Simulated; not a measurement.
# Mn2Si2Np, PBE: a self-consistent calculation at fixed positions

Program: an electronic-structure code (development build), plane waves with its own PAW datasets. The cell matches entry 1538024 of the Crystallography Open Database, at 1.021 times its volume per atom.

## Input

Lengths are in Å, energies in eV and positions fractional. Keys for the starting density, mixing and convergence are left out.

```yaml
crystal:
  lattice:
    - [0.0, 3.9218, 0.0]
    - [3.9218, 0.0, 0.0]
    - [1.9609, 1.9609, -4.801814]
  atoms:
    - { symbol: Mn, position: [0.75, 0.25, 0.5] }
    - { symbol: Mn, position: [0.25, 0.75, 0.5] }
    - { symbol: Si, position: [0.375, 0.375, 0.25] }
    - { symbol: Si, position: [0.625, 0.625, 0.75] }
    - { symbol: Np, position: [0.0, 0.0, 0.0] }
kpoints:
  mp_grid: { grid: [5, 5, 4], shift: [0.0, 0.0, 0.5] }
magnetization:
  spin_polarized: false
scf:
  occupations: { method: fermi_dirac }
  lower_state_search: "off"
hamiltonian:
  pseudopotentials: { kind: paw }
  xc: pbe
basis:
  ecutwfc: 420
```

## Result

- Free energy: -23635.0840 eV per cell, -4727.0168 eV per atom (its zero depends on the PAW datasets)
- Energy extrapolated to zero smearing: -23634.9085 eV per cell
- Valence electrons: 53
- k-points at the start of the run: 30
- Spin: not polarised

Electrons near each atom are the smooth valence density's integral over a sphere (radii in Å: Mn 1.40, Si 1.40, Np 1.40). The spheres may overlap, only waves up to 11 Å⁻¹ are summed, and the values aren't ionic charges.

| Atom | Electrons |
|---|---|
| Mn 1 | 15.11 |
| Mn 2 | 15.11 |
| Si 3 | 4.06 |
| Si 4 | 4.06 |
| Np 5 | 12.06 |

Long-wave Fourier components of the smooth valence density, as the integral over the cell of the density times exp(-iG·r), in electrons:

| h k l | d, Å | Re | Im |
|---|---|---|---|
| 0 0 1 | 4.802 | -15.3 | 0.00 |
| 0 1 0 | 3.631 | 5.82 | 0.00 |
| 0 1 1 | 3.631 | 5.82 | 0.00 |
| 1 0 0 | 3.631 | 5.82 | 0.00 |
| 1 0 1 | 3.631 | 5.82 | 0.00 |
| 1 1 1 | 2.773 | -12.5 | 0.00 |
| 1 -1 0 | 2.773 | -12.5 | 0.00 |
| 0 1 2 | 2.480 | 5.42 | 0.00 |
| 0 1 -1 | 2.480 | 5.42 | 0.00 |
| 1 0 2 | 2.480 | 5.42 | 0.00 |
| 1 0 -1 | 2.480 | 5.42 | 0.00 |
| 1 1 0 | 2.401 | 22.0 | 0.00 |
| 1 1 2 | 2.401 | 22.0 | 0.00 |
| 1 -1 1 | 2.401 | 22.0 | 0.00 |

This state isn't known to be the ground state. Spin polarisation was switched off, and a magnetic state may lie much lower.
